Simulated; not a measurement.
# Cl6Ag2Cs2, a composed functional: a self-consistent calculation at fixed positions

Program: an electronic-structure code (development build), plane waves with its own PAW datasets. The cell is a known structure type with other elements put in, at an estimated volume. It was generated, and needn't be a real material.

## Input

Lengths are in Å, energies in eV and positions fractional. Keys for the starting density, mixing and convergence are left out.

```yaml
crystal:
  lattice:
    - [-3.664115, 3.664115, 4.810951]
    - [3.664115, -3.664115, 4.810951]
    - [3.664115, 3.664115, -4.810951]
  atoms:
    - { symbol: Cl, position: [0.73, 0.23, 0.96] }
    - { symbol: Cl, position: [0.23, 0.27, 0.5] }
    - { symbol: Cl, position: [0.27, 0.77, 0.04] }
    - { symbol: Cl, position: [0.77, 0.73, 0.5] }
    - { symbol: Ag, position: [0.5, 0.0, 0.5] }
    - { symbol: Ag, position: [0.0, 0.5, 0.5] }
    - { symbol: Cs, position: [0.25, 0.25, 0.0] }
    - { symbol: Cs, position: [0.75, 0.75, 0.0] }
    - { symbol: Cl, position: [0.75, 0.25, 0.5] }
    - { symbol: Cl, position: [0.25, 0.75, 0.5] }
kpoints:
  mp_grid: { grid: [3, 3, 4], shift: [0.0, 0.0, 0.5] }
magnetization:
  spin_polarized: false
scf:
  occupations: { method: fermi_dirac }
  lower_state_search: "off"
hamiltonian:
  pseudopotentials: { kind: paw }
  xc:
    exchange: { pbe: { weight: 1.0, kappa: 0.727, mu: 0.1832 } }
    correlation: pbesol
basis:
  ecutwfc: 420
```

## Result

- Free energy: -32883.6268 eV per cell, -3288.3627 eV per atom (its zero depends on the PAW datasets)
- Energy extrapolated to zero smearing: -32883.5959 eV per cell
- Valence electrons: 98
- k-points at the start of the run: 12
- Spin: not polarised

Electrons near each atom are the smooth valence density's integral over a sphere (radii in Å: Cl 1.28, Ag 1.40, Cs 1.40). The spheres may overlap, only waves up to 11 Å⁻¹ are summed, and the values aren't ionic charges.

| Atom | Electrons |
|---|---|
| Cl 1 | 6.22 |
| Cl 2 | 6.23 |
| Cl 3 | 6.22 |
| Cl 4 | 6.23 |
| Ag 5 | 18.13 |
| Ag 6 | 18.13 |
| Cs 7 | 6.69 |
| Cs 8 | 6.69 |
| Cl 9 | 6.26 |
| Cl 10 | 6.26 |

Long-wave Fourier components of the smooth valence density, as its integral over the cell times exp(-iG·r), in electrons:

| h k l | d, Å | Re | Im |
|---|---|---|---|
| 0 0 1 | 5.182 | -31.9 | 0.00 |
| 1 -1 0 | 5.182 | -31.9 | 0.00 |
| 1 1 -1 | 4.811 | 31.2 | 0.00 |
| 1 -1 1 | 3.664 | 28.2 | 0.00 |
| 1 -1 -1 | 3.664 | 28.2 | 0.00 |
| 2 0 -1 | 3.526 | -27.3 | 0.00 |
| 0 2 -1 | 3.526 | -27.3 | 0.00 |
| 1 1 0 | 3.526 | -27.3 | 0.00 |
| 1 1 -2 | 3.526 | -27.4 | 0.00 |
| 2 -1 -1 | 3.102 | -3.66 | 0.00 |
| 0 1 1 | 3.102 | 3.66 | 0.00 |
| 0 1 -2 | 3.102 | -3.66 | 0.00 |
| 1 0 1 | 3.102 | -3.66 | 0.00 |
| 1 0 -2 | 3.102 | 3.66 | 0.00 |

This state isn't known to be the ground state.
